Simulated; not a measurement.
# SbFe2Na3O5, a composed functional: a self-consistent calculation at fixed positions

Program: an electronic-structure code (development build), plane waves with its own PAW datasets. The cell is a crystal's, with a point defect. It was generated, and needn't be a real material.

## Input

Lengths are in Å, energies in eV and positions fractional. Keys for the starting density, mixing and convergence are left out.

```yaml
crystal:
  lattice:
    - [2.719378, 4.631826, 0.073139]
    - [2.659344, -4.597134, -0.0217]
    - [1.746501, -0.043677, -5.411045]
  atoms:
    - { symbol: Sb, position: [0.004567, 0.009569, 0.999995] }
    - { symbol: Fe, position: [0.656361, 0.321949, 0.004077] }
    - { symbol: Fe, position: [0.328131, 0.646655, 0.998954] }
    - { symbol: Na, position: [0.501499, 0.494729, 0.501349] }
    - { symbol: Na, position: [0.858544, 0.171451, 0.497028] }
    - { symbol: Na, position: [0.171948, 0.834173, 0.503269] }
    - { symbol: O, position: [0.62038, 0.931154, 0.207077] }
    - { symbol: O, position: [0.074971, 0.389642, 0.792949] }
    - { symbol: O, position: [0.385349, 0.080192, 0.790658] }
    - { symbol: O, position: [0.935739, 0.611055, 0.212424] }
    - { symbol: O, position: [0.246839, 0.243685, 0.19122] }
kpoints:
  mp_grid: { grid: [4, 4, 4], shift: [0.0, 0.5, 0.0] }
magnetization:
  spin_polarized: false
scf:
  occupations: { method: fermi_dirac, width: 0.0217 }
  lower_state_search: "off"
hamiltonian:
  pseudopotentials: { kind: paw }
  xc:
    exchange: { pbe: { weight: 1.0, kappa: 0.891, mu: 0.2254 } }
    correlation: pbe
basis:
  ecutwfc: 420
```

## Result

- Free energy: -22760.3494 eV per cell, -2069.1227 eV per atom (its zero depends on the PAW datasets)
- Energy extrapolated to zero smearing: -22760.3493 eV per cell
- Valence electrons: 104
- k-points at the start of the run: 32
- Spin: not polarised

Electrons near each atom are the smooth valence density's integral over a sphere (radii in Å: Sb 1.40, Fe 1.40, Na 1.40, O 0.95). The spheres may overlap, only waves up to 11 Å⁻¹ are summed, and the values aren't ionic charges.

| Atom | Electrons |
|---|---|
| Sb 1 | 13.81 |
| Fe 2 | 15.58 |
| Fe 3 | 15.61 |
| Na 4 | 8.48 |
| Na 5 | 8.44 |
| Na 6 | 8.44 |
| O 7 | 5.68 |
| O 8 | 5.71 |
| O 9 | 5.67 |
| O 10 | 5.65 |
| O 11 | 5.76 |

Long-wave Fourier components of the smooth valence density, as its integral over the cell times exp(-iG·r), in electrons:

| h k l | d, Å | Re | Im |
|---|---|---|---|
| 0 0 1 | 5.427 | 24.5 | -5.31 |
| 1 -1 0 | 4.614 | -3.46 | 1.15 |
| 1 0 0 | 4.522 | 0.00 | -7.12 |
| 0 1 0 | 4.451 | -1.52 | -7.94 |
| 0 1 1 | 4.010 | 3.14 | -3.75 |
| 1 0 1 | 4.008 | 3.60 | -2.43 |
| 1 -1 -1 | 3.551 | -2.33 | 4.74 |
| 1 -1 1 | 3.480 | -2.22 | -2.96 |
| 1 0 -1 | 3.109 | -9.21 | -1.46 |
| 0 1 -1 | 3.062 | -7.32 | -2.80 |
| 0 0 2 | 2.713 | 30.7 | -3.01 |
| 2 -1 0 | 2.660 | 7.42 | -1.55 |
| 0 1 2 | 2.655 | -2.90 | 1.14 |
| 1 1 1 | 2.645 | 8.39 | 7.35 |

This state isn't known to be the ground state.
